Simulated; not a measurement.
# TmTe, r2SCAN: a self-consistent calculation at fixed positions

Program: an electronic-structure code (development build), plane waves with its own PAW datasets. The cell is a known structure type with other elements put in, then strained and with its atoms displaced. It was generated, and needn't be a real material.

## Input

Lengths are in Å, energies in eV and positions fractional. Keys for the starting density, mixing and convergence are left out.

```yaml
crystal:
  lattice:
    - [-0.000791, 3.055344, 3.057292]
    - [3.053042, 0.001345, 3.055156]
    - [3.054219, 3.054385, 0.000168]
  atoms:
    - { symbol: Tm, position: [0.051814, 0.982013, 0.01942] }
    - { symbol: Te, position: [0.578511, 0.514199, 0.41341] }
kpoints:
  mp_grid: { grid: [5, 5, 5], shift: [0.0, 0.0, 0.0] }
magnetization:
  spin_polarized: false
scf:
  occupations: { method: fermi_dirac, width: 0.0652 }
  lower_state_search: standard
hamiltonian:
  pseudopotentials: { kind: paw }
  xc: r2scan
basis:
  ecutwfc: 500
```

## Result

- Free energy: -19919.9594 eV per cell, -9959.9797 eV per atom (its zero depends on the PAW datasets)
- Energy extrapolated to zero smearing: -19919.8744 eV per cell
- Valence electrons: 39
- k-points at the start of the run: 63
- Spin: not polarised

Electrons near each atom are the smooth valence density's integral over a sphere (radii in Å: Tm 1.40, Te 1.40). The spheres may overlap, only waves up to 11 Å⁻¹ are summed, and the values aren't ionic charges.

| Atom | Electrons |
|---|---|
| Tm 1 | 20.92 |
| Te 2 | 14.38 |

Long-wave Fourier components of the smooth valence density, as the integral over the cell of the density times exp(-iG·r), in electrons:

| h k l | d, Å | Re | Im |
|---|---|---|---|
| 1 0 0 | 3.529 | 6.81 | -0.39 |
| 1 1 1 | 3.528 | 5.48 | -5.25 |
| 0 0 1 | 3.527 | 7.87 | -7.71 |
| 0 1 0 | 3.526 | 6.36 | 2.91 |
| 1 1 0 | 3.056 | 23.6 | -8.65 |
| 1 0 1 | 3.054 | 24.0 | -6.43 |
| 0 1 1 | 3.054 | 24.6 | 4.07 |
| 2 1 1 | 2.161 | 15.6 | -11.0 |
| 1 0 -1 | 2.161 | 15.7 | -8.21 |
| 1 1 2 | 2.160 | 17.1 | -2.37 |
| 1 2 1 | 2.160 | 18.8 | -3.60 |
| 0 1 -1 | 2.159 | 17.5 | -0.96 |
| 1 -1 0 | 2.159 | 17.4 | -7.92 |
| 2 1 0 | 1.843 | 6.76 | -0.91 |

This state isn't known to be the ground state. Spin polarisation was switched off, and a magnetic state may lie much lower.
